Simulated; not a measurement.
# TiS2Li, a composed functional: a self-consistent calculation at fixed positions

Program: an electronic-structure code (development build), plane waves with its own PAW datasets. The cell is strained, with displaced atoms. It was generated, and needn't be a real material.

## Input

Lengths are in Å, energies in eV and positions fractional. Keys for the starting density, mixing and convergence are left out.

```yaml
crystal:
  lattice:
    - [1.68251, 2.967742, -0.059889]
    - [-1.708852, 2.98295, 0.016953]
    - [-0.137466, -0.044346, 6.123283]
  atoms:
    - { symbol: Ti, position: [0.93705, 0.117302, 0.988169] }
    - { symbol: S, position: [0.308772, 0.275114, 0.230727] }
    - { symbol: S, position: [0.700928, 0.753621, 0.710117] }
    - { symbol: Li, position: [0.998592, 0.964985, 0.540168] }
kpoints:
  mp_grid: { grid: [6, 6, 3], shift: [0.0, 0.0, 0.0] }
magnetization:
  spin_polarized: false
scf:
  occupations: { method: fermi_dirac }
  lower_state_search: "off"
hamiltonian:
  pseudopotentials: { kind: paw }
  xc: { exchange: { slater: 0.54, rpw86: 0.46 }, correlation: pbesol }
basis:
  ecutwfc: 420
```

## Result

- Free energy: -4450.2974 eV per cell, -1112.5743 eV per atom (its zero depends on the PAW datasets)
- Energy extrapolated to zero smearing: -4450.2506 eV per cell
- Valence electrons: 27
- k-points at the start of the run: 56
- Spin: not polarised

Electrons near each atom are the smooth valence density's integral over a sphere (radii in Å: Ti 1.40, S 1.32, Li 1.40). The spheres may overlap, only waves up to 11 Å⁻¹ are summed, and the values aren't ionic charges.

| Atom | Electrons |
|---|---|
| Ti 1 | 11.09 |
| S 2 | 5.46 |
| S 3 | 5.50 |
| Li 4 | 3.65 |

Long-wave Fourier components of the smooth valence density, as its integral over the cell times exp(-iG·r), in electrons:

| h k l | d, Å | Re | Im |
|---|---|---|---|
| 0 0 1 | 6.118 | 7.22 | 1.31 |
| 0 0 2 | 3.059 | 3.81 | -1.91 |
| 1 1 0 | 2.975 | 3.80 | -1.43 |
| 0 1 0 | 2.957 | 6.81 | -4.38 |
| 1 0 0 | 2.933 | 6.78 | 2.86 |
| 0 1 1 | 2.696 | -0.82 | -4.48 |
| 1 0 -1 | 2.694 | 8.65 | 0.72 |
| 1 1 -1 | 2.691 | 3.19 | -3.09 |
| 1 1 1 | 2.660 | 6.36 | -1.61 |
| 0 1 -1 | 2.629 | 6.86 | -6.70 |
| 1 0 1 | 2.598 | 0.45 | 2.76 |
| 1 0 -2 | 2.168 | 6.97 | 1.87 |
| 0 1 2 | 2.161 | 6.24 | -3.35 |
| 1 1 -2 | 2.149 | 7.61 | -2.50 |

This state isn't known to be the ground state.
